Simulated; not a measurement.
# C4O4, PBE: a self-consistent calculation at fixed positions

Program: an electronic-structure code (development build), plane waves with its own PAW datasets. The cell is strained, with displaced atoms. It was generated, and needn't be a real material.

## Input

Lengths are in Å, energies in eV and positions fractional. Keys for the starting density, mixing and convergence are left out.

```yaml
crystal:
  lattice:
    - [5.5010612, -0.00603978, -0.04250559]
    - [-0.00603978, 5.75108936, -0.037701]
    - [-0.04250559, -0.037701, 5.56515886]
  atoms:
    - { symbol: C, position: [0.95527757, 0.95847937, 0.95648917] }
    - { symbol: C, position: [0.53619204, 0.04480996, 0.46027243] }
    - { symbol: C, position: [0.45328096, 0.54434046, 0.04246838] }
    - { symbol: C, position: [0.04072651, 0.46186842, 0.54174499] }
    - { symbol: O, position: [0.06714696, 0.06958892, 0.06997444] }
    - { symbol: O, position: [0.43220865, 0.92889401, 0.57286784] }
    - { symbol: O, position: [0.56457346, 0.43711951, 0.93240552] }
    - { symbol: O, position: [0.93189417, 0.56973913, 0.43638414] }
kpoints:
  mp_grid: { grid: [3, 3, 3], shift: [0.0, 0.0, 0.5] }
magnetization:
  spin_polarized: false
scf:
  occupations: { method: fermi_dirac }
  lower_state_search: "off"
hamiltonian:
  pseudopotentials: { kind: paw }
  xc: pbe
basis:
  ecutwfc: 420
```

## Result

- Free energy: -3265.2047 eV per cell, -408.1506 eV per atom (its zero depends on the PAW datasets)
- Energy extrapolated to zero smearing: -3265.2047 eV per cell
- Valence electrons: 40
- k-points at the start of the run: 14
- Spin: not polarised

Electrons near each atom are the smooth valence density's integral over a sphere (radii in Å: C 1.06, O 0.95). The spheres may overlap, only waves up to 11 Å⁻¹ are summed, and the values aren't ionic charges.

| Atom | Electrons |
|---|---|
| C 1 | 5.05 |
| C 2 | 4.99 |
| C 3 | 5.14 |
| C 4 | 5.27 |
| O 5 | 6.10 |
| O 6 | 6.08 |
| O 7 | 6.13 |
| O 8 | 6.18 |

Long-wave Fourier components of the smooth valence density, as its integral over the cell times exp(-iG·r), in electrons:

| h k l | d, Å | Re | Im |
|---|---|---|---|
| 0 1 0 | 5.751 | -0.15 | 0.32 |
| 0 0 1 | 5.564 | -0.04 | 0.28 |
| 1 0 0 | 5.501 | -0.05 | -0.22 |
| 0 1 -1 | 4.026 | 0.31 | -4.52 |
| 1 -1 0 | 3.980 | 0.13 | -4.26 |
| 0 1 1 | 3.972 | -0.19 | -4.52 |
| 1 1 0 | 3.970 | -0.01 | -4.52 |
| 1 0 -1 | 3.942 | -0.09 | 4.52 |
| 1 0 1 | 3.882 | -0.20 | -4.64 |
| 1 1 -1 | 3.264 | 22.0 | -0.78 |
| 1 -1 -1 | 3.240 | 22.1 | 1.69 |
| 1 -1 1 | 3.234 | 22.0 | -0.68 |
| 1 1 1 | 3.201 | 21.9 | 0.72 |
| 0 2 0 | 2.875 | 18.0 | -0.40 |

This state isn't known to be the ground state.
